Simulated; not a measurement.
# F8Li2Au2, r2SCAN: a self-consistent calculation at fixed positions

Program: an electronic-structure code (development build), plane waves with its own PAW datasets. The cell is disordered. It was generated, and needn't be a real material.

## Input

Lengths are in Å, energies in eV and positions fractional. Keys for the starting density, mixing and convergence are left out.

```yaml
crystal:
  lattice:
    - [5.64136, -0.445155, -0.231045]
    - [-0.033466, 5.16227, -0.189739]
    - [0.028996, 1.056363, 5.481185]
  atoms:
    - { symbol: F, position: [0.653878, 0.494112, 0.376184] }
    - { symbol: F, position: [0.957978, 0.432692, 0.603474] }
    - { symbol: F, position: [0.700425, 0.83217, 0.532265] }
    - { symbol: F, position: [0.471177, 0.182406, 0.77697] }
    - { symbol: Li, position: [0.565812, 0.733488, 0.946479] }
    - { symbol: Li, position: [0.11116, 0.862655, 0.724105] }
    - { symbol: F, position: [0.195876, 0.27454, 0.460651] }
    - { symbol: F, position: [0.442775, 0.048809, 0.451259] }
    - { symbol: F, position: [0.784628, 0.122162, 0.739824] }
    - { symbol: F, position: [0.399196, 0.683249, 0.4342] }
    - { symbol: Au, position: [0.008419, 0.770441, 0.23847] }
    - { symbol: Au, position: [0.159316, 0.320593, 0.007823] }
kpoints:
  mp_grid: { grid: [3, 4, 3], shift: [0.5, 0.0, 0.5] }
magnetization:
  spin_polarized: false
scf:
  occupations: { method: fermi_dirac }
  lower_state_search: "off"
hamiltonian:
  pseudopotentials: { kind: paw }
  xc: r2scan
basis:
  ecutwfc: 500
```

## Result

- Free energy: -33194.2068 eV per cell, -2766.1839 eV per atom (its zero depends on the PAW datasets)
- Energy extrapolated to zero smearing: -33194.0454 eV per cell
- Valence electrons: 100
- k-points at the start of the run: 19
- Spin: not polarised

Electrons near each atom are the smooth valence density's integral over a sphere (radii in Å: F 0.96, Li 1.40, Au 1.40). The spheres may overlap, only waves up to 11 Å⁻¹ are summed, and the values aren't ionic charges.

| Atom | Electrons |
|---|---|
| F 1 | 6.52 |
| F 2 | 6.54 |
| F 3 | 6.54 |
| F 4 | 6.56 |
| Li 5 | 2.26 |
| Li 6 | 2.41 |
| F 7 | 6.50 |
| F 8 | 6.47 |
| F 9 | 6.53 |
| F 10 | 6.53 |
| Au 11 | 17.53 |
| Au 12 | 17.49 |

Long-wave Fourier components of the smooth valence density, as its integral over the cell times exp(-iG·r), in electrons:

| h k l | d, Å | Re | Im |
|---|---|---|---|
| 1 0 0 | 5.640 | 11.1 | -8.88 |
| 0 0 1 | 5.513 | -14.9 | -6.43 |
| 0 1 0 | 5.090 | -2.83 | -4.84 |
| 0 1 1 | 4.054 | 18.8 | -3.84 |
| 1 0 -1 | 4.018 | 20.5 | -1.84 |
| 1 -1 0 | 3.932 | 5.56 | 2.12 |
| 1 0 1 | 3.870 | 5.79 | -20.3 |
| 1 1 0 | 3.642 | -21.2 | 6.79 |
| 0 1 -1 | 3.489 | -22.4 | -17.8 |
| 1 -1 -1 | 3.440 | 20.1 | 14.3 |
| 1 1 1 | 3.161 | 0.73 | 3.37 |
| 1 -1 1 | 3.006 | -6.07 | -4.69 |
| 1 1 -1 | 2.929 | -2.48 | 10.1 |
| 2 0 0 | 2.820 | 7.86 | -10.4 |

This state isn't known to be the ground state.
